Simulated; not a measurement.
# Cu3SbS4, r2SCAN: a self-consistent calculation at fixed positions

Program: an electronic-structure code (development build), plane waves with its own PAW datasets. The cell is a slab in vacuum. It was generated, and needn't be a real material.

## Input

Lengths are in Å, energies in eV and positions fractional. Keys for the starting density, mixing and convergence are left out.

```yaml
crystal:
  lattice:
    - [6.575537, 0.0, 0.0]
    - [-2.118246, 6.206497, 0.0]
    - [0.0, 0.0, 14.375226]
  atoms:
    - { symbol: Cu, position: [0.867693, 0.869873, 0.216988], spin: 1.0 }
    - { symbol: Sb, position: [0.387033, 0.373037, 0.203617] }
    - { symbol: S, position: [0.001771, 0.21772, 0.20472] }
    - { symbol: S, position: [0.029985, 0.731332, 0.078] }
    - { symbol: S, position: [0.479098, 0.738185, 0.20683] }
    - { symbol: S, position: [0.54226, 0.260927, 0.056595] }
    - { symbol: Cu, position: [0.378099, 0.884688, 0.067792], spin: 1.0 }
    - { symbol: Cu, position: [0.866586, 0.38197, 0.079689], spin: 1.0 }
kpoints:
  mp_grid: { grid: [3, 3, 1], shift: [0.5, 0.5, 0.0] }
magnetization:
  spin_polarized: true
scf:
  occupations: { method: fermi_dirac, width: 0.0542 }
hamiltonian:
  pseudopotentials: { kind: paw }
  xc: r2scan
total_charge: 2
basis:
  ecutwfc: 500
```

## Result

- Free energy: -30007.1341 eV per cell, -3750.8918 eV per atom (its zero depends on the PAW datasets)
- Energy extrapolated to zero smearing: -30007.1121 eV per cell
- Valence electrons: 94
- k-points at the start of the run: 5
- Spin: collinear
- Total spin moment of the cell: about 1.3 μB

Electrons near each atom are the smooth valence density's integral over a sphere (radii in Å: Cu 1.40, Sb 1.40, S 1.32). The spheres may overlap, only waves up to 11 Å⁻¹ are summed, and the values aren't ionic charges. The spin moments are the program's own, from other spheres that don't overlap.

| Atom | Electrons | Spin moment, μB |
|---|---|---|
| Cu 1 | 18.21 | 0.31 |
| Sb 2 | 13.02 | -0.03 |
| S 3 | 5.29 | 0.11 |
| S 4 | 5.17 | 0.35 |
| S 5 | 5.30 | 0.03 |
| S 6 | 5.31 | 0.00 |
| Cu 7 | 18.31 | 0.13 |
| Cu 8 | 18.67 | 0.12 |

Long-wave Fourier components of the smooth valence density, as its integral over the cell times exp(-iG·r), in electrons:

| h k l | d, Å | Re | Im |
|---|---|---|---|
| 0 0 1 | 14.375 | 54.4 | -63.7 |
| 0 0 2 | 7.188 | -7.99 | -56.3 |
| 1 0 0 | 6.223 | 1.48 | 5.22 |
| 0 1 0 | 6.207 | 3.04 | 3.55 |
| 1 0 1 | 5.711 | 3.82 | -2.53 |
| 1 0 -1 | 5.711 | -6.90 | 4.35 |
| 0 1 1 | 5.698 | 3.61 | -2.80 |
| 0 1 -1 | 5.698 | -3.72 | 2.72 |
| 1 -1 0 | 5.341 | -6.55 | -2.97 |
| 1 -1 1 | 5.006 | -21.7 | -20.0 |
| 1 -1 -1 | 5.006 | -27.9 | 4.55 |
| 0 0 3 | 4.792 | -17.3 | -14.4 |
| 1 0 2 | 4.705 | -3.21 | -5.96 |
| 1 0 -2 | 4.705 | -8.01 | -4.04 |

This state isn't known to be the ground state.
